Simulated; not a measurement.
# Ag2In4, PBE with spin-orbit coupling: a self-consistent calculation at fixed positions

Program: an electronic-structure code (development build), plane waves with its own PAW datasets. The cell matches entry 1509416 of the Crystallography Open Database, at 1.003 times its volume per atom.

## Input

Lengths are in Å, energies in eV and positions fractional. Keys for the starting density, mixing and convergence are left out.

```yaml
crystal:
  lattice:
    - [0.0, 0.0, 5.608903]
    - [3.437505, -3.437505, 2.804452]
    - [3.437505, 3.437505, -2.804452]
  atoms:
    - { symbol: Ag, position: [0.25, 0.0, 0.0] }
    - { symbol: Ag, position: [0.75, 0.0, 0.0] }
    - { symbol: In, position: [0.658, 0.5, 0.816] }
    - { symbol: In, position: [0.158, 0.184, 0.5] }
    - { symbol: In, position: [0.342, 0.5, 0.184] }
    - { symbol: In, position: [0.842, 0.816, 0.5] }
kpoints:
  mp_grid: { grid: [4, 4, 4], shift: [0.0, 0.0, 0.0] }
magnetization:
  noncollinear: true
  spin_orbit: true
scf:
  occupations: { method: fermi_dirac, width: 0.0172 }
hamiltonian:
  pseudopotentials: { kind: paw_fr }
  xc: pbe
basis:
  ecutwfc: 420
```

## Result

- Free energy: -37584.7145 eV per cell, -6264.1191 eV per atom (its zero depends on the PAW datasets)
- Energy extrapolated to zero smearing: -37584.7094 eV per cell
- Valence electrons: 90
- k-points at the start of the run: 64 (the crystal's symmetry wasn't imposed)
- Spin: spinor wavefunctions, with every site's spin moment under 0.01 μB

Electrons near each atom are the smooth valence density's integral over a sphere (radii in Å: Ag 1.40, In 1.40). The spheres may overlap, only waves up to 11 Å⁻¹ are summed, and the values aren't ionic charges.

| Atom | Electrons |
|---|---|
| Ag 1 | 18.16 |
| Ag 2 | 18.16 |
| In 3 | 11.41 |
| In 4 | 11.41 |
| In 5 | 11.41 |
| In 6 | 11.41 |

Long-wave Fourier components of the smooth valence density, as its integral over the cell times exp(-iG·r), in electrons:

| h k l | d, Å | Re | Im |
|---|---|---|---|
| 0 0 1 | 4.861 | 19.8 | 0.00 |
| 0 1 0 | 4.861 | 19.8 | 0.00 |
| 0 1 1 | 3.438 | 14.1 | 0.00 |
| 0 1 -1 | 3.438 | 14.1 | 0.00 |
| 2 1 -1 | 2.804 | 4.43 | 0.00 |
| 1 1 -2 | 2.696 | -20.9 | 0.00 |
| 1 2 -1 | 2.696 | 20.9 | 0.00 |
| 1 0 -2 | 2.696 | 20.9 | 0.00 |
| 1 2 0 | 2.696 | -20.9 | 0.00 |
| 1 1 1 | 2.696 | 20.9 | 0.00 |
| 1 -1 -1 | 2.696 | -20.9 | 0.00 |
| 1 0 1 | 2.696 | -20.9 | 0.00 |
| 1 -1 0 | 2.696 | 20.9 | 0.00 |
| 0 0 2 | 2.431 | 24.9 | 0.00 |

This state isn't known to be the ground state.
